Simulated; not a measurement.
# O8Sn2Hg4, r2SCAN: a self-consistent calculation at fixed positions

Program: an electronic-structure code (development build), plane waves with its own PAW datasets. The cell is a known structure type with other elements put in, at an estimated volume. It was generated, and needn't be a real material.

## Input

Lengths are in Å, energies in eV and positions fractional. Keys for the starting density, mixing and convergence are left out.

```yaml
crystal:
  lattice:
    - [-3.414511, 5.479352, 0.0]
    - [3.414511, 0.0, 5.939067]
    - [3.414511, 5.479352, 0.0]
  atoms:
    - { symbol: O, position: [0.2911, 0.084, 0.1729] }
    - { symbol: O, position: [0.7929, 0.084, 0.2431] }
    - { symbol: O, position: [0.2431, 0.416, 0.7929] }
    - { symbol: O, position: [0.1729, 0.416, 0.2911] }
    - { symbol: O, position: [0.7089, 0.916, 0.8271] }
    - { symbol: O, position: [0.2071, 0.916, 0.7569] }
    - { symbol: O, position: [0.7569, 0.584, 0.2071] }
    - { symbol: O, position: [0.8271, 0.584, 0.7089] }
    - { symbol: Sn, position: [0.125, 0.25, 0.125] }
    - { symbol: Sn, position: [0.875, 0.75, 0.875] }
    - { symbol: Hg, position: [0.4472, 0.25, 0.4472] }
    - { symbol: Hg, position: [0.8028, 0.25, 0.8028] }
    - { symbol: Hg, position: [0.5528, 0.75, 0.5528] }
    - { symbol: Hg, position: [0.1972, 0.75, 0.1972] }
kpoints:
  mp_grid: { grid: [4, 3, 4], shift: [0.5, 0.0, 0.5] }
magnetization:
  spin_polarized: false
scf:
  occupations: { method: fermi_dirac, width: 0.1409 }
  lower_state_search: "off"
hamiltonian:
  pseudopotentials: { kind: paw }
  xc: r2scan
total_charge: 1
basis:
  ecutwfc: 500
```

## Result

- Free energy: -71933.6178 eV per cell, -5138.1156 eV per atom (its zero depends on the PAW datasets)
- Energy extrapolated to zero smearing: -71933.4321 eV per cell
- Valence electrons: 155
- k-points at the start of the run: 16
- Spin: not polarised

Electrons near each atom are the smooth valence density's integral over a sphere (radii in Å: O 0.95, Sn 1.40, Hg 1.40). The spheres may overlap, only waves up to 11 Å⁻¹ are summed, and the values aren't ionic charges.

| Atom | Electrons |
|---|---|
| O 1 | 5.72 |
| O 2 | 5.72 |
| O 3 | 5.72 |
| O 4 | 5.72 |
| O 5 | 5.72 |
| O 6 | 5.72 |
| O 7 | 5.72 |
| O 8 | 5.72 |
| Sn 9 | 13.91 |
| Sn 10 | 13.91 |
| Hg 11 | 18.38 |
| Hg 12 | 18.38 |
| Hg 13 | 18.38 |
| Hg 14 | 18.38 |

Long-wave Fourier components of the smooth valence density, as its integral over the cell times exp(-iG·r), in electrons:

| h k l | d, Å | Re | Im |
|---|---|---|---|
| 0 0 1 | 5.209 | 0.69 | 0.00 |
| 0 1 1 | 5.209 | -0.69 | 0.00 |
| 1 0 0 | 5.209 | 0.69 | 0.00 |
| 1 -1 0 | 5.209 | 0.69 | 0.00 |
| 1 1 1 | 4.027 | 12.8 | 0.00 |
| 1 -1 1 | 4.027 | -12.8 | 0.00 |
| 0 1 -1 | 3.269 | 8.88 | 0.00 |
| 0 2 1 | 3.269 | -8.88 | 0.00 |
| 1 1 0 | 3.269 | -8.88 | 0.00 |
| 1 -2 0 | 3.269 | -8.88 | 0.00 |
| 1 0 2 | 3.109 | -50.1 | 0.00 |
| 1 1 2 | 3.109 | -50.1 | 0.00 |
| 2 0 1 | 3.109 | -50.1 | 0.00 |
| 2 -1 1 | 3.109 | 50.1 | 0.00 |

This state isn't known to be the ground state.
